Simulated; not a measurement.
# CdCl6Sn, a composed functional: a self-consistent calculation at fixed positions

Program: an electronic-structure code (development build), plane waves with its own PAW datasets. The cell is a known structure type with other elements put in, then strained and with its atoms displaced. It was generated, and needn't be a real material.

## Input

Lengths are in Å, energies in eV and positions fractional. Keys for the starting density, mixing and convergence are left out.

```yaml
crystal:
  lattice:
    - [6.707853, 0.029406, 0.012717]
    - [-3.32846, 5.692489, -0.004967]
    - [-3.334222, 1.889111, 5.838912]
  atoms:
    - { symbol: Cd, position: [0.520347, 0.530053, 0.492161] }
    - { symbol: Cl, position: [0.435031, 0.01544, 0.244228] }
    - { symbol: Cl, position: [0.019517, 0.214106, 0.283846] }
    - { symbol: Cl, position: [0.814961, 0.607904, 0.222689] }
    - { symbol: Cl, position: [0.566585, 0.03466, 0.709275] }
    - { symbol: Cl, position: [0.999038, 0.837037, 0.73853] }
    - { symbol: Cl, position: [0.165365, 0.425343, 0.75713] }
    - { symbol: Sn, position: [0.989368, 0.97106, 0.005635] }
kpoints:
  mp_grid: { grid: [3, 4, 3], shift: [0.0, 0.5, 0.5] }
magnetization:
  spin_polarized: false
scf:
  occupations: { method: fermi_dirac }
  lower_state_search: "off"
hamiltonian:
  pseudopotentials: { kind: paw }
  xc: { exchange: { rpw86: 0.65, rpbe: 0.35 }, correlation: vwn5 }
basis:
  ecutwfc: 420
```

## Result

- Free energy: -21121.1234 eV per cell, -2640.1404 eV per atom (its zero depends on the PAW datasets)
- Energy extrapolated to zero smearing: -21121.1208 eV per cell
- Valence electrons: 76
- k-points at the start of the run: 18
- Spin: not polarised

Electrons near each atom are the smooth valence density's integral over a sphere (radii in Å: Cd 1.40, Cl 1.28, Sn 1.40). The spheres may overlap, only waves up to 11 Å⁻¹ are summed, and the values aren't ionic charges.

| Atom | Electrons |
|---|---|
| Cd 1 | 18.27 |
| Cl 2 | 6.17 |
| Cl 3 | 6.13 |
| Cl 4 | 6.31 |
| Cl 5 | 6.15 |
| Cl 6 | 6.20 |
| Cl 7 | 6.15 |
| Sn 8 | 12.15 |

Long-wave Fourier components of the smooth valence density, as its integral over the cell times exp(-iG·r), in electrons:

| h k l | d, Å | Re | Im |
|---|---|---|---|
| 0 0 1 | 5.845 | -7.53 | -1.18 |
| 1 0 0 | 5.517 | 0.32 | 2.54 |
| 1 -1 -1 | 5.468 | -0.30 | -1.74 |
| 0 1 0 | 5.426 | 0.18 | 3.64 |
| 1 0 -1 | 4.833 | 22.4 | -2.60 |
| 1 -1 0 | 4.821 | 22.8 | -0.94 |
| 0 1 1 | 4.784 | 21.0 | 1.43 |
| 1 0 1 | 3.504 | 27.0 | -0.05 |
| 1 -1 -2 | 3.483 | 30.1 | -2.28 |
| 0 1 -1 | 3.476 | 23.4 | -0.77 |
| 2 -1 -1 | 3.354 | 12.8 | -2.07 |
| 1 1 0 | 3.322 | 10.3 | -1.38 |
| 1 -2 -1 | 3.297 | 13.9 | -2.00 |
| 1 -1 1 | 2.999 | -8.00 | -4.66 |

This state isn't known to be the ground state.
